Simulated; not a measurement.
# Co5Dy, PBE +U: a self-consistent calculation at fixed positions

Program: an electronic-structure code (development build), plane waves with its own PAW datasets. The cell matches entry 1525429 of the Crystallography Open Database, at 0.995 times its volume per atom.

## Input

Lengths are in Å, energies in eV and positions fractional. Keys for the starting density, mixing and convergence are left out.

```yaml
crystal:
  lattice:
    - [4.88937184, 0.0, 0.0]
    - [-2.44468592, 4.23432382, 0.0]
    - [0.0, 0.0, 4.00075821]
  atoms:
    - { symbol: Co, position: [0.5, 0.0, 0.5] }
    - { symbol: Co, position: [0.5, 0.5, 0.5] }
    - { symbol: Co, position: [0.0, 0.5, 0.5] }
    - { symbol: Co, position: [0.3333, 0.6667, 0.0] }
    - { symbol: Co, position: [0.6666, 0.3333, 0.0] }
    - { symbol: Dy, position: [0.0, 0.0, 0.0] }
kpoints:
  mp_grid: { grid: [4, 4, 5], shift: [0.0, 0.0, 0.5] }
magnetization:
  spin_polarized: true
scf:
  occupations: { method: fermi_dirac }
hamiltonian:
  pseudopotentials: { kind: paw }
  xc: pbe
  hubbard:
    projectors: atomic
    sites:
      - { species: Co, l: d, u: 4.19, j: 0.63 }
      - { species: Dy, l: f, u: 4.77, j: 0.87 }
basis:
  ecutwfc: 420
```

## Result

- Free energy: -36227.1126 eV per cell, -6037.8521 eV per atom (its zero depends on the PAW datasets)
- Energy extrapolated to zero smearing: -36227.0360 eV per cell
- Valence electrons: 105
- k-points at the start of the run: 42 (the crystal's symmetry wasn't imposed)
- Spin: collinear
- Total spin moment of the cell: about 3.8 μB

Electrons near each atom are the smooth valence density's integral over a sphere (radii in Å: Co 1.39, Dy 1.40). The spheres may overlap, only waves up to 11 Å⁻¹ are summed, and the values aren't ionic charges. The spin moments are the program's own, from other spheres that don't overlap.

| Atom | Electrons | Spin moment, μB |
|---|---|---|
| Co 1 | 16.92 | 1.79 |
| Co 2 | 16.92 | 1.72 |
| Co 3 | 16.95 | 1.70 |
| Co 4 | 16.91 | 1.73 |
| Co 5 | 16.91 | 1.73 |
| Dy 6 | 17.99 | -4.54 |

Long-wave Fourier components of the smooth valence density, as its integral over the cell times exp(-iG·r), in electrons:

| h k l | d, Å | Re | Im |
|---|---|---|---|
| 0 1 0 | 4.234 | -13.5 | 0.00 |
| 1 0 0 | 4.234 | -13.5 | 0.00 |
| 1 -1 0 | 4.234 | -13.5 | 0.00 |
| 0 0 1 | 4.001 | 0.86 | 0.00 |
| 0 1 1 | 2.908 | 12.4 | 0.00 |
| 0 1 -1 | 2.908 | 12.4 | 0.00 |
| 1 0 1 | 2.908 | 12.4 | 0.00 |
| 1 0 -1 | 2.908 | 12.4 | 0.00 |
| 1 -1 1 | 2.908 | 12.5 | 0.00 |
| 1 -1 -1 | 2.908 | 12.4 | 0.00 |
| 1 1 0 | 2.445 | 22.0 | 0.01 |
| 1 -2 0 | 2.445 | 21.9 | 0.01 |
| 2 -1 0 | 2.445 | 21.9 | 0.01 |
| 0 2 0 | 2.117 | 29.3 | 0.00 |

This state isn't known to be the ground state. An open f shell has many self-consistent states, and a run often ends in a higher one.
